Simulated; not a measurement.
# PtO, PBE with spin-orbit coupling: a self-consistent calculation at fixed positions

Program: an electronic-structure code (development build), plane waves with its own PAW datasets. The cell is a known structure type with other elements put in, at an estimated volume. It was generated, and needn't be a real material.

## Input

Lengths are in Å, energies in eV and positions fractional. Keys for the starting density, mixing and convergence are left out.

```yaml
crystal:
  lattice:
    - [3.06689, 0.0, 0.0]
    - [0.0, 3.06689, 0.0]
    - [0.0, 0.0, 5.315942]
  atoms:
    - { symbol: Pt, position: [0.0, 0.0, 0.0] }
    - { symbol: O, position: [0.5, 0.5, 0.5] }
kpoints:
  mp_grid: { grid: [6, 6, 4], shift: [0.0, 0.0, 0.5] }
magnetization:
  noncollinear: true
  spin_orbit: true
scf:
  occupations: { method: gaussian, width: 0.1374 }
hamiltonian:
  pseudopotentials: { kind: paw_fr }
  xc: pbe
basis:
  ecutwfc: 420
```

## Result

- Free energy: -13117.0109 eV per cell, -6558.5054 eV per atom (its zero depends on the PAW datasets)
- Energy extrapolated to zero smearing: -13116.9730 eV per cell
- Valence electrons: 24
- k-points at the start of the run: 20
- Spin: spinor wavefunctions, with every site's spin moment under 0.01 μB

Electrons near each atom are the smooth valence density's integral over a sphere (radii in Å: Pt 1.40, O 0.95). The spheres may overlap, only waves up to 11 Å⁻¹ are summed, and the values aren't ionic charges.

| Atom | Electrons |
|---|---|
| Pt 1 | 16.28 |
| O 2 | 5.08 |

Long-wave Fourier components of the smooth valence density, as the integral over the cell of the density times exp(-iG·r), in electrons:

| h k l | d, Å | Re | Im |
|---|---|---|---|
| 0 0 1 | 5.316 | 9.50 | 0.00 |
| 0 1 0 | 3.067 | 6.57 | 0.00 |
| 1 0 0 | 3.067 | 6.57 | 0.00 |
| 0 0 2 | 2.658 | 13.5 | 0.00 |
| 0 1 1 | 2.656 | 13.4 | 0.00 |
| 0 1 -1 | 2.656 | 13.4 | 0.00 |
| 1 0 1 | 2.656 | 13.4 | 0.00 |
| 1 0 -1 | 2.656 | 13.4 | 0.00 |
| 1 1 0 | 2.169 | 10.5 | 0.00 |
| 1 -1 0 | 2.169 | 10.5 | 0.00 |
| 0 1 2 | 2.009 | 3.73 | 0.00 |
| 0 1 -2 | 2.009 | 3.73 | 0.00 |
| 1 0 2 | 2.009 | 3.73 | 0.00 |
| 1 0 -2 | 2.009 | 3.73 | 0.00 |

A later search on this cell and these settings reached a state 297 meV per atom lower, so the state above isn't the ground state.
